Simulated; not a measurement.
# Cu4Sn5Sm2, PBE: a self-consistent calculation at fixed positions

Program: an electronic-structure code (development build), plane waves with its own PAW datasets. The cell is strained, with displaced atoms. It was generated, and needn't be a real material.

## Input

Lengths are in Å, energies in eV and positions fractional. Keys for the starting density, mixing and convergence are left out.

```yaml
crystal:
  lattice:
    - [0.021393, 4.552259, 0.018319]
    - [4.529493, 0.021393, -0.053433]
    - [2.426619, 2.234998, -12.528232]
  atoms:
    - { symbol: Cu, position: [0.413886, 0.436045, 0.139196] }
    - { symbol: Sn, position: [0.162157, 0.141683, 0.69754] }
    - { symbol: Cu, position: [0.506024, 0.573538, 0.903357] }
    - { symbol: Sm, position: [0.679528, 0.653811, 0.643759] }
    - { symbol: Sm, position: [0.013576, 0.973996, 0.994948] }
    - { symbol: Sn, position: [0.257852, 0.806679, 0.443455] }
    - { symbol: Sn, position: [0.766493, 0.312873, 0.427777] }
    - { symbol: Sn, position: [0.384923, 0.849012, 0.1986] }
    - { symbol: Sn, position: [0.855146, 0.397713, 0.215361] }
    - { symbol: Cu, position: [0.101384, 0.612452, 0.808312] }
    - { symbol: Cu, position: [0.604235, 0.133423, 0.793025] }
kpoints:
  mp_grid: { grid: [4, 4, 2], shift: [0.0, 0.0, 0.5] }
magnetization:
  spin_polarized: false
scf:
  occupations: { method: fermi_dirac }
  lower_state_search: "off"
hamiltonian:
  pseudopotentials: { kind: paw }
  xc: pbe
basis:
  ecutwfc: 420
```

## Result

- Free energy: -73102.1470 eV per cell, -6645.6497 eV per atom (its zero depends on the PAW datasets)
- Energy extrapolated to zero smearing: -73101.2857 eV per cell
- Valence electrons: 178
- k-points at the start of the run: 16
- Spin: not polarised

Electrons near each atom are the smooth valence density's integral over a sphere (radii in Å: Cu 1.40, Sn 1.40, Sm 1.40). The spheres may overlap, only waves up to 11 Å⁻¹ are summed, and the values aren't ionic charges.

| Atom | Electrons |
|---|---|
| Cu 1 | 19.03 |
| Sn 2 | 12.42 |
| Cu 3 | 18.36 |
| Sm 4 | 13.74 |
| Sm 5 | 13.59 |
| Sn 6 | 12.16 |
| Sn 7 | 12.22 |
| Sn 8 | 12.52 |
| Sn 9 | 12.43 |
| Cu 10 | 18.54 |
| Cu 11 | 18.58 |

Long-wave Fourier components of the smooth valence density, as the integral over the cell of the density times exp(-iG·r), in electrons:

| h k l | d, Å | Re | Im |
|---|---|---|---|
| 0 0 1 | 12.508 | 22.8 | 20.5 |
| 0 0 2 | 6.254 | -28.7 | 5.52 |
| 1 0 0 | 4.485 | -19.5 | -5.99 |
| 0 1 1 | 4.475 | -16.0 | 8.61 |
| 1 0 1 | 4.472 | -15.0 | -6.56 |
| 0 1 0 | 4.437 | -23.0 | 4.95 |
| 0 0 3 | 4.169 | -36.7 | -15.9 |
| 0 1 2 | 4.020 | 1.00 | 12.8 |
| 1 0 -1 | 4.010 | -5.97 | -13.6 |
| 1 0 2 | 3.982 | 1.52 | 5.58 |
| 0 1 -1 | 3.940 | -4.44 | -4.24 |
| 0 1 3 | 3.398 | 6.31 | -14.0 |
| 1 0 -2 | 3.381 | 10.7 | -3.89 |
| 1 0 3 | 3.353 | 13.7 | 2.90 |

This state isn't known to be the ground state. Spin polarisation was switched off, and a magnetic state may lie much lower.
